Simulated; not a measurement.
# V2B2N2, a composed functional: a self-consistent calculation at fixed positions

Program: an electronic-structure code (development build), plane waves with its own PAW datasets. The cell is a known structure type with other elements put in, at an estimated volume. It was generated, and needn't be a real material.

## Input

Lengths are in Å, energies in eV and positions fractional. Keys for the starting density, mixing and convergence are left out.

```yaml
crystal:
  lattice:
    - [3.193062, 0.0, 0.0]
    - [1.596531, -5.26698, 0.0]
    - [0.0, 0.0, -2.961761]
  atoms:
    - { symbol: V, position: [0.1386, 0.7228, 0.75], spin: 2.0 }
    - { symbol: V, position: [0.8614, 0.2772, 0.25], spin: -2.0 }
    - { symbol: B, position: [0.4624, 0.0752, 0.75], spin: 0.0 }
    - { symbol: B, position: [0.5376, 0.9248, 0.25], spin: 0.0 }
    - { symbol: "N", position: [0.3357, 0.3286, 0.75], spin: 0.0 }
    - { symbol: "N", position: [0.6643, 0.6714, 0.25], spin: 0.0 }
kpoints:
  mp_grid: { grid: [6, 4, 6], shift: [0, 0, 0] }
magnetization:
  spin_polarized: true
scf:
  occupations: { method: fermi_dirac }
hamiltonian:
  pseudopotentials: { kind: paw }
  xc:
    exchange: hjs_pbesol
    correlation: pbesol
    exx: { coeff: 0.185, omega: 0.287 }
basis:
  ecutwfc: 420
```

## Result

- Free energy: -6849.7108 eV per cell, -1141.6185 eV per atom (its zero depends on the PAW datasets)
- Energy extrapolated to zero smearing: -6849.6995 eV per cell
- Valence electrons: 42
- k-points at the start of the run: 56
- Spin: collinear
- Total spin moment of the cell: about 0.0 μB

Electrons near each atom are the smooth valence density's integral over a sphere (radii in Å: V 1.40, B 1.15, N 1.02). The spheres may overlap, only waves up to 11 Å⁻¹ are summed, and the values aren't ionic charges. The spin moments are the program's own, from other spheres that don't overlap.

| Atom | Electrons | Spin moment, μB |
|---|---|---|
| V 1 | 12.55 | 1.55 |
| V 2 | 12.55 | -1.55 |
| B 3 | 4.32 | -0.01 |
| B 4 | 4.32 | 0.01 |
| N 5 | 5.31 | 0.02 |
| N 6 | 5.31 | -0.02 |

Long-wave Fourier components of the smooth valence density, as its integral over the cell times exp(-iG·r), in electrons:

| h k l | d, Å | Re | Im |
|---|---|---|---|
| 0 1 0 | 5.267 | -3.78 | 0.00 |
| 1 0 0 | 3.056 | 4.51 | 0.00 |
| 1 1 0 | 3.056 | 4.51 | 0.00 |
| 0 2 0 | 2.634 | -16.0 | 0.00 |
| 0 1 1 | 2.582 | -8.37 | 0.00 |
| 0 1 -1 | 2.582 | 8.37 | 0.00 |
| 1 2 0 | 2.362 | -7.76 | 0.00 |
| 1 -1 0 | 2.362 | -7.76 | 0.00 |
| 1 0 1 | 2.127 | 13.7 | 0.00 |
| 1 0 -1 | 2.127 | -13.7 | 0.00 |
| 1 1 1 | 2.127 | -13.7 | 0.00 |
| 1 1 -1 | 2.127 | 13.7 | 0.00 |
| 0 2 1 | 1.968 | 1.15 | 0.00 |
| 0 2 -1 | 1.968 | -1.15 | 0.00 |

This state isn't known to be the ground state.
